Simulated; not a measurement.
# Pb2Cd2Br2S4, PBE: a self-consistent calculation at fixed positions

Program: an electronic-structure code (development build), plane waves with its own PAW datasets. The cell is a known structure type with other elements put in, at an estimated volume. It was generated, and needn't be a real material.

## Input

Lengths are in Å, energies in eV and positions fractional. Keys for the starting density, mixing and convergence are left out.

```yaml
crystal:
  lattice:
    - [0.0, 3.932137, 0.0]
    - [6.470872, -1.966069, 0.0]
    - [0.187204, 0.0, -9.661985]
  atoms:
    - { symbol: Pb, position: [0.28673, 0.57346, 0.31185] }
    - { symbol: Pb, position: [0.71327, 0.42654, 0.68815] }
    - { symbol: Cd, position: [0.0, 0.0, 0.0] }
    - { symbol: Cd, position: [0.0, 0.0, 0.5] }
    - { symbol: Br, position: [0.36487, 0.72974, 0.92411] }
    - { symbol: Br, position: [0.63513, 0.27026, 0.07589] }
    - { symbol: S, position: [0.35424, 0.70848, 0.54971] }
    - { symbol: S, position: [0.64576, 0.29152, 0.45029] }
    - { symbol: S, position: [0.91539, 0.83078, 0.25877] }
    - { symbol: S, position: [0.08461, 0.16922, 0.74123] }
kpoints:
  mp_grid: { grid: [5, 3, 2], shift: [0.5, 0.0, 0.5] }
magnetization:
  spin_polarized: false
scf:
  occupations: { method: fermi_dirac }
  lower_state_search: "off"
hamiltonian:
  pseudopotentials: { kind: paw }
  xc: pbe
basis:
  ecutwfc: 420
```

## Result

- Free energy: -49500.0359 eV per cell, -4950.0036 eV per atom (its zero depends on the PAW datasets)
- Energy extrapolated to zero smearing: -49499.9546 eV per cell
- Valence electrons: 106
- k-points at the start of the run: 15
- Spin: not polarised

Electrons near each atom are the smooth valence density's integral over a sphere (radii in Å: Pb 1.40, Cd 1.40, Br 1.40, S 1.32). The spheres may overlap, only waves up to 11 Å⁻¹ are summed, and the values aren't ionic charges.

| Atom | Electrons |
|---|---|
| Pb 1 | 12.01 |
| Pb 2 | 12.01 |
| Cd 3 | 18.63 |
| Cd 4 | 18.67 |
| Br 5 | 6.07 |
| Br 6 | 6.07 |
| S 7 | 5.32 |
| S 8 | 5.32 |
| S 9 | 5.30 |
| S 10 | 5.30 |

Long-wave Fourier components of the smooth valence density, as its integral over the cell times exp(-iG·r), in electrons:

| h k l | d, Å | Re | Im |
|---|---|---|---|
| 0 0 1 | 9.662 | -9.52 | 0.00 |
| 0 1 0 | 6.470 | 15.7 | 0.00 |
| 0 1 1 | 5.425 | 18.0 | 0.00 |
| 0 1 -1 | 5.328 | -1.24 | 0.00 |
| 0 0 2 | 4.831 | 22.8 | 0.00 |
| 0 1 2 | 3.907 | 28.0 | 0.00 |
| 0 1 -2 | 3.835 | 45.7 | 0.00 |
| 1 0 0 | 3.762 | 22.8 | 0.00 |
| 1 -1 0 | 3.762 | 22.8 | 0.00 |
| 1 0 1 | 3.513 | -7.32 | 0.00 |
| 1 -1 -1 | 3.513 | -7.32 | 0.00 |
| 1 -1 1 | 3.499 | 8.62 | 0.00 |
| 1 0 -1 | 3.499 | 8.62 | 0.00 |
| 0 2 0 | 3.235 | 23.2 | 0.00 |

This state isn't known to be the ground state.
